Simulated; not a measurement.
# CoO2H, PBE with spin-orbit coupling: a self-consistent calculation at fixed positions

Program: an electronic-structure code (development build), plane waves with its own PAW datasets. The cell matches entry 9009885 of the Crystallography Open Database, at 0.984 times its volume per atom.

## Input

Lengths are in Å, energies in eV and positions fractional. Keys for the starting density, mixing and convergence are left out.

```yaml
crystal:
  lattice:
    - [1.41937717, 0.81947895, 4.42755162]
    - [-1.41937717, 0.81947895, 4.42755162]
    - [0.0, -1.6389579, 4.42755162]
  atoms:
    - { symbol: Co, position: [0.0, 0.0, 0.0], spin: 3, spin_axis: [0.0, -0.34715, 0.93781] }
    - { symbol: O, position: [0.4051, 0.4051, 0.4051] }
    - { symbol: O, position: [0.5949, 0.5949, 0.5949] }
    - { symbol: H, position: [0.5, 0.5, 0.5] }
kpoints:
  mp_grid: { grid: [7, 7, 7], shift: [0.0, 0.0, 0.0] }
magnetization:
  noncollinear: true
  spin_orbit: true
scf:
  occupations: { method: gaussian, width: 0.0115 }
hamiltonian:
  pseudopotentials: { kind: paw_fr }
  xc: pbe
basis:
  ecutwfc: 420
```

## Result

- Free energy: -6276.2957 eV per cell, -1569.0739 eV per atom (its zero depends on the PAW datasets)
- Energy extrapolated to zero smearing: -6276.2957 eV per cell
- Valence electrons: 30
- k-points at the start of the run: 100
- Spin: spinor wavefunctions, with every site's spin moment under 0.01 μB

Electrons near each atom are the smooth valence density's integral over a sphere (radii in Å: Co 1.39, O 0.95, H 0.66). The spheres may overlap, only waves up to 11 Å⁻¹ are summed, and the values aren't ionic charges.

| Atom | Electrons |
|---|---|
| Co 1 | 18.06 |
| O 2 | 5.78 |
| O 3 | 5.78 |
| H 4 | 0.72 |

Long-wave Fourier components of the smooth valence density, as its integral over the cell times exp(-iG·r), in electrons:

| h k l | d, Å | Re | Im |
|---|---|---|---|
| 1 1 1 | 4.428 | 16.0 | 0.00 |
| 0 0 1 | 2.417 | 4.44 | 0.00 |
| 0 1 0 | 2.417 | 4.44 | 0.00 |
| 1 0 0 | 2.417 | 4.44 | 0.00 |
| 1 1 0 | 2.305 | 13.7 | 0.00 |
| 0 1 1 | 2.305 | 13.7 | 0.00 |
| 1 0 1 | 2.305 | 13.7 | 0.00 |
| 2 2 2 | 2.214 | 4.50 | 0.00 |
| 1 1 2 | 1.976 | 5.49 | 0.00 |
| 1 2 1 | 1.976 | 5.49 | 0.00 |
| 2 1 1 | 1.976 | 5.49 | 0.00 |
| 2 2 1 | 1.804 | 13.5 | 0.00 |
| 1 2 2 | 1.804 | 13.5 | 0.00 |
| 2 1 2 | 1.804 | 13.5 | 0.00 |

This state isn't known to be the ground state.
